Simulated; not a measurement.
# F6PdO2, PBE: a self-consistent calculation at fixed positions

Program: an electronic-structure code (development build), plane waves with its own PAW datasets. The cell is a known structure type with other elements put in, then strained and with its atoms displaced. It was generated, and needn't be a real material.

## Input

Lengths are in Å, energies in eV and positions fractional. Keys for the starting density, mixing and convergence are left out.

```yaml
crystal:
  lattice:
    - [4.802499, -0.041297, 0.031831]
    - [-1.05513, 4.798106, -0.02376]
    - [-0.013707, -1.018285, 4.994239]
  atoms:
    - { symbol: F, position: [0.315067, 0.948456, 0.19548] }
    - { symbol: F, position: [0.706421, 0.037779, 0.809718] }
    - { symbol: Pd, position: [0.990906, 0.007668, 0.007194] }
    - { symbol: F, position: [0.228879, 0.342341, 0.907494] }
    - { symbol: F, position: [0.753501, 0.673067, 0.07724] }
    - { symbol: O, position: [0.478264, 0.585039, 0.464895] }
    - { symbol: O, position: [0.564444, 0.431853, 0.571599] }
    - { symbol: F, position: [0.071565, 0.741576, 0.655722] }
    - { symbol: F, position: [0.923355, 0.249358, 0.325359] }
kpoints:
  mp_grid: { grid: [4, 4, 4], shift: [0.0, 0.0, 0.0] }
magnetization:
  spin_polarized: false
scf:
  occupations: { method: fermi_dirac }
  lower_state_search: "off"
hamiltonian:
  pseudopotentials: { kind: paw }
  xc: pbe
basis:
  ecutwfc: 420
```

## Result

- Free energy: -12942.5236 eV per cell, -1438.0582 eV per atom (its zero depends on the PAW datasets)
- Energy extrapolated to zero smearing: -12942.3738 eV per cell
- Valence electrons: 72
- k-points at the start of the run: 36
- Spin: not polarised

Electrons near each atom are the smooth valence density's integral over a sphere (radii in Å: F 0.96, Pd 1.40, O 0.95). The spheres may overlap, only waves up to 11 Å⁻¹ are summed, and the values aren't ionic charges.

| Atom | Electrons |
|---|---|
| F 1 | 6.60 |
| F 2 | 6.72 |
| Pd 3 | 18.28 |
| F 4 | 6.59 |
| F 5 | 6.62 |
| O 6 | 5.92 |
| O 7 | 5.91 |
| F 8 | 6.54 |
| F 9 | 6.62 |

Long-wave Fourier components of the smooth valence density, as its integral over the cell times exp(-iG·r), in electrons:

| h k l | d, Å | Re | Im |
|---|---|---|---|
| 0 0 1 | 4.991 | 14.2 | 0.49 |
| 0 1 0 | 4.689 | 10.9 | 0.63 |
| 1 0 0 | 4.678 | 12.9 | 2.56 |
| 0 1 -1 | 3.827 | 20.3 | 1.11 |
| 1 -1 0 | 3.766 | 16.8 | 2.65 |
| 1 0 -1 | 3.485 | 15.2 | 1.00 |
| 1 0 1 | 3.345 | 13.4 | -0.03 |
| 1 -1 1 | 3.214 | 13.0 | 4.08 |
| 0 1 1 | 3.116 | 16.9 | -3.13 |
| 1 1 0 | 2.990 | 13.3 | -1.23 |
| 1 -1 -1 | 2.834 | 14.2 | 1.80 |
| 1 1 -1 | 2.761 | 13.4 | 1.13 |
| 0 0 2 | 2.495 | 7.73 | -1.99 |
| 0 1 -2 | 2.416 | -19.2 | 1.36 |

This state isn't known to be the ground state.
